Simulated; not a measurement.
# CuAgF3, r2SCAN with spin-orbit coupling: a self-consistent calculation at fixed positions

Program: an electronic-structure code (development build), plane waves with its own PAW datasets. The cell is a known structure type with other elements put in, at an estimated volume. It was generated, and needn't be a real material.

## Input

Lengths are in Å, energies in eV and positions fractional. Keys for the starting density, mixing and convergence are left out.

```yaml
crystal:
  lattice:
    - [3.873381, 0.0, 0.0]
    - [0.0, 3.873381, 0.0]
    - [0.0, 0.0, 3.873381]
  atoms:
    - { symbol: Cu, position: [0.5, 0.5, 0.5], spin: 1, spin_axis: [0.0, 0.0, 1.0] }
    - { symbol: Ag, position: [0.0, 0.0, 0.0] }
    - { symbol: F, position: [0.5, 0.5, 0.0] }
    - { symbol: F, position: [0.0, 0.5, 0.5] }
    - { symbol: F, position: [0.5, 0.0, 0.5] }
kpoints:
  mp_grid: { grid: [5, 5, 5], shift: [0.5, 0.5, 0.5] }
magnetization:
  noncollinear: true
  spin_orbit: true
scf:
  occupations: { method: cold, width: 0.1755 }
hamiltonian:
  pseudopotentials: { kind: paw_fr }
  xc: r2scan
basis:
  ecutwfc: 500
```

## Result

- Free energy: -16653.8540 eV per cell, -3330.7708 eV per atom (its zero depends on the PAW datasets)
- Energy extrapolated to zero smearing: -16653.8538 eV per cell
- Valence electrons: 59
- k-points at the start of the run: 18
- Spin: spinor wavefunctions
- Total spin moment of the cell: about (0.0, 0.0, 1.0) μB

Electrons near each atom are the smooth valence density's integral over a sphere (radii in Å: Cu 1.40, Ag 1.40, F 0.96). The spheres may overlap, only waves up to 11 Å⁻¹ are summed, and the values aren't ionic charges. The spin moments are the program's own, under a smooth weight round each atom that overlaps its neighbours', so an atom can show some of a neighbour's spin and they needn't add up to the total.

| Atom | Electrons | Spin moment (x, y, z), μB |
|---|---|---|
| Cu 1 | 19.32 | 0.00, 0.00, 0.79 |
| Ag 2 | 17.65 | 0.00, 0.00, 0.00 |
| F 3 | 6.76 | 0.00, 0.00, 0.14 |
| F 4 | 6.76 | 0.00, 0.00, 0.14 |
| F 5 | 6.76 | 0.00, 0.00, 0.14 |

Long-wave Fourier components of the smooth valence density, as the integral over the cell of the density times exp(-iG·r), in electrons:

| h k l | d, Å | Re | Im |
|---|---|---|---|
| 0 0 1 | 3.873 | -7.22 | 0.00 |
| 0 1 0 | 3.873 | -7.22 | 0.00 |
| 1 0 0 | 3.873 | -7.22 | 0.00 |
| 0 1 1 | 2.739 | 20.5 | 0.00 |
| 0 1 -1 | 2.739 | 20.5 | 0.00 |
| 1 0 1 | 2.739 | 20.5 | 0.00 |
| 1 0 -1 | 2.739 | 20.5 | 0.00 |
| 1 1 0 | 2.739 | 20.5 | 0.00 |
| 1 -1 0 | 2.739 | 20.5 | 0.00 |
| 1 1 1 | 2.236 | 10.9 | 0.00 |
| 1 1 -1 | 2.236 | 10.9 | 0.00 |
| 1 -1 1 | 2.236 | 10.9 | 0.00 |
| 1 -1 -1 | 2.236 | 10.9 | 0.00 |
| 0 0 2 | 1.937 | 30.9 | 0.00 |

This state isn't known to be the ground state.
